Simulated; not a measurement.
# Hf2Te2Sb2, r2SCAN: a self-consistent calculation at fixed positions

Program: an electronic-structure code (development build), plane waves with its own PAW datasets. The cell is a known structure type with other elements put in, at an estimated volume. It was generated, and needn't be a real material.

## Input

Lengths are in Å, energies in eV and positions fractional. Keys for the starting density, mixing and convergence are left out.

```yaml
crystal:
  lattice:
    - [4.043874, 0.0, 0.0]
    - [0.0, 4.043874, 0.0]
    - [0.0, 0.0, 8.881893]
  atoms:
    - { symbol: Hf, position: [0.0, 0.5, 0.241] }
    - { symbol: Hf, position: [0.5, 0.0, 0.759] }
    - { symbol: Te, position: [0.0, 0.5, 0.62] }
    - { symbol: Te, position: [0.5, 0.0, 0.38] }
    - { symbol: Sb, position: [0.0, 0.0, 0.0] }
    - { symbol: Sb, position: [0.5, 0.5, 0.0] }
kpoints:
  mp_grid: { grid: [5, 5, 2], shift: [0.5, 0.5, 0.5] }
magnetization:
  spin_polarized: false
scf:
  occupations: { method: fermi_dirac }
  lower_state_search: "off"
hamiltonian:
  pseudopotentials: { kind: paw }
  xc: r2scan
basis:
  ecutwfc: 500
```

## Result

- Free energy: -58456.7571 eV per cell, -9742.7928 eV per atom (its zero depends on the PAW datasets)
- Energy extrapolated to zero smearing: -58456.7171 eV per cell
- Valence electrons: 114
- k-points at the start of the run: 6
- Spin: not polarised

Electrons near each atom are the smooth valence density's integral over a sphere (radii in Å: Hf 1.40, Te 1.40, Sb 1.40). The spheres may overlap, only waves up to 11 Å⁻¹ are summed, and the values aren't ionic charges.

| Atom | Electrons |
|---|---|
| Hf 1 | 23.85 |
| Hf 2 | 23.85 |
| Te 3 | 14.18 |
| Te 4 | 14.18 |
| Sb 5 | 13.43 |
| Sb 6 | 13.43 |

Long-wave Fourier components of the smooth valence density, as its integral over the cell times exp(-iG·r), in electrons:

| h k l | d, Å | Re | Im |
|---|---|---|---|
| 0 0 1 | 8.882 | 8.95 | 0.00 |
| 0 0 2 | 4.441 | -17.5 | 0.00 |
| 0 1 1 | 3.680 | 0.00 | 23.8 |
| 0 1 -1 | 3.680 | 0.00 | -23.8 |
| 1 0 1 | 3.680 | 0.00 | -23.8 |
| 1 0 -1 | 3.680 | 0.00 | 23.8 |
| 0 1 2 | 2.990 | 0.00 | 22.8 |
| 0 1 -2 | 2.990 | 0.00 | -22.8 |
| 1 0 2 | 2.990 | 0.00 | -22.8 |
| 1 0 -2 | 2.990 | 0.00 | 22.8 |
| 0 0 3 | 2.961 | 23.4 | 0.00 |
| 1 1 0 | 2.860 | -34.5 | 0.00 |
| 1 -1 0 | 2.860 | -34.5 | 0.00 |
| 1 1 1 | 2.722 | 27.0 | 0.00 |

This state isn't known to be the ground state.
